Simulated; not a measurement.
# Ag2Be4, PBEsol: a self-consistent calculation at fixed positions

Program: an electronic-structure code (development build), plane waves with its own PAW datasets. The cell is strained, with displaced atoms. It was generated, and needn't be a real material.

## Input

Lengths are in Å, energies in eV and positions fractional. Keys for the starting density, mixing and convergence are left out.

```yaml
crystal:
  lattice:
    - [-0.00596, 3.212187, 3.195336]
    - [3.105754, 0.096282, 3.093094]
    - [3.254416, 3.258607, -0.05238]
  atoms:
    - { symbol: Ag, position: [0.049981, 0.963603, 0.98416] }
    - { symbol: Ag, position: [0.235092, 0.297641, 0.216913] }
    - { symbol: Be, position: [0.636705, 0.630398, 0.626655] }
    - { symbol: Be, position: [0.119343, 0.586981, 0.635547] }
    - { symbol: Be, position: [0.641759, 0.625262, 0.090701] }
    - { symbol: Be, position: [0.676929, 0.03225, 0.666503] }
kpoints:
  mp_grid: { grid: [5, 5, 5], shift: [0.0, 0.0, 0.5] }
magnetization:
  spin_polarized: false
scf:
  occupations: { method: fermi_dirac }
  lower_state_search: "off"
hamiltonian:
  pseudopotentials: { kind: paw }
  xc: pbesol
basis:
  ecutwfc: 420
```

## Result

- Free energy: -15404.5263 eV per cell, -2567.4211 eV per atom (its zero depends on the PAW datasets)
- Energy extrapolated to zero smearing: -15404.5157 eV per cell
- Valence electrons: 46
- k-points at the start of the run: 63
- Spin: not polarised

Electrons near each atom are the smooth valence density's integral over a sphere (radii in Å: Ag 1.40, Be 1.31). The spheres may overlap, only waves up to 11 Å⁻¹ are summed, and the values aren't ionic charges.

| Atom | Electrons |
|---|---|
| Ag 1 | 18.48 |
| Ag 2 | 18.43 |
| Be 3 | 2.20 |
| Be 4 | 2.24 |
| Be 5 | 2.26 |
| Be 6 | 2.31 |

Long-wave Fourier components of the smooth valence density, as its integral over the cell times exp(-iG·r), in electrons:

| h k l | d, Å | Re | Im |
|---|---|---|---|
| 0 0 1 | 3.766 | 16.4 | -10.9 |
| 1 0 0 | 3.694 | 14.1 | -17.0 |
| 1 1 1 | 3.684 | 13.3 | 12.9 |
| 0 1 0 | 3.538 | 8.43 | -8.62 |
| 1 0 1 | 3.184 | -0.31 | -6.59 |
| 0 1 1 | 3.178 | -1.02 | 5.40 |
| 1 1 0 | 3.167 | -0.39 | 1.53 |
| 1 1 2 | 2.302 | 19.5 | 3.12 |
| 1 0 -1 | 2.301 | 18.9 | -5.08 |
| 2 1 1 | 2.265 | 19.0 | -2.01 |
| 0 1 -1 | 2.227 | 17.9 | -3.43 |
| 1 -1 0 | 2.200 | 16.8 | -1.13 |
| 1 2 1 | 2.190 | 18.1 | -0.49 |
| 0 1 2 | 1.964 | 6.41 | 11.3 |

This state isn't known to be the ground state.
